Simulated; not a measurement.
# Pt4Ga4S4, PBE: a self-consistent calculation at fixed positions

Program: an electronic-structure code (development build), plane waves with its own PAW datasets. The cell is a known structure type with other elements put in, then strained and with its atoms displaced. It was generated, and needn't be a real material.

## Input

Lengths are in Å, energies in eV and positions fractional. Keys for the starting density, mixing and convergence are left out.

```yaml
crystal:
  lattice:
    - [6.700008, 0.009281, -0.017612]
    - [0.005718, 4.195515, -0.021876]
    - [-0.018429, -0.037161, 6.764435]
  atoms:
    - { symbol: Pt, position: [0.291841, 0.219555, 0.435176] }
    - { symbol: Pt, position: [0.216306, 0.72164, 0.885943] }
    - { symbol: Pt, position: [0.803848, 0.237662, 0.12771] }
    - { symbol: Pt, position: [0.735426, 0.78157, 0.603841] }
    - { symbol: Ga, position: [0.169486, 0.217867, 0.099083] }
    - { symbol: Ga, position: [0.317511, 0.751922, 0.508015] }
    - { symbol: Ga, position: [0.676985, 0.258865, 0.40933] }
    - { symbol: Ga, position: [0.833315, 0.780232, 0.94418] }
    - { symbol: S, position: [0.030282, 0.197125, 0.673374] }
    - { symbol: S, position: [0.438681, 0.749446, 0.168417] }
    - { symbol: S, position: [0.498545, 0.249543, 0.787391] }
    - { symbol: S, position: [0.995245, 0.697291, 0.320788] }
kpoints:
  mp_grid: { grid: [3, 4, 3], shift: [0.5, 0.5, 0.5] }
magnetization:
  spin_polarized: false
scf:
  occupations: { method: fermi_dirac }
  lower_state_search: "off"
hamiltonian:
  pseudopotentials: { kind: paw }
  xc: pbe
basis:
  ecutwfc: 420
```

## Result

- Free energy: -68827.7726 eV per cell, -5735.6477 eV per atom (its zero depends on the PAW datasets)
- Energy extrapolated to zero smearing: -68827.6781 eV per cell
- Valence electrons: 148
- k-points at the start of the run: 18
- Spin: not polarised

Electrons near each atom are the smooth valence density's integral over a sphere (radii in Å: Pt 1.40, Ga 1.40, S 1.32). The spheres may overlap, only waves up to 11 Å⁻¹ are summed, and the values aren't ionic charges.

| Atom | Electrons |
|---|---|
| Pt 1 | 17.63 |
| Pt 2 | 17.06 |
| Pt 3 | 17.42 |
| Pt 4 | 17.04 |
| Ga 5 | 12.32 |
| Ga 6 | 13.16 |
| Ga 7 | 12.78 |
| Ga 8 | 12.43 |
| S 9 | 5.25 |
| S 10 | 5.28 |
| S 11 | 5.11 |
| S 12 | 5.27 |

Long-wave Fourier components of the smooth valence density, as its integral over the cell times exp(-iG·r), in electrons:

| h k l | d, Å | Re | Im |
|---|---|---|---|
| 0 0 1 | 6.764 | -6.15 | -5.81 |
| 1 0 0 | 6.700 | 4.88 | -3.03 |
| 1 0 -1 | 4.773 | 20.3 | 3.05 |
| 1 0 1 | 4.747 | 22.8 | 2.10 |
| 0 1 0 | 4.195 | 7.63 | -0.22 |
| 0 1 -1 | 3.582 | 31.0 | 2.69 |
| 1 1 0 | 3.560 | 2.32 | 3.57 |
| 1 -1 0 | 3.551 | -0.18 | 1.00 |
| 0 1 1 | 3.548 | -33.8 | 2.83 |
| 0 0 2 | 3.382 | 28.5 | 0.55 |
| 2 0 0 | 3.350 | -53.0 | 7.31 |
| 1 1 -1 | 3.166 | 16.7 | 6.38 |
| 1 -1 1 | 3.152 | -3.68 | 12.4 |
| 1 -1 -1 | 3.136 | -3.83 | -2.16 |

This state isn't known to be the ground state.
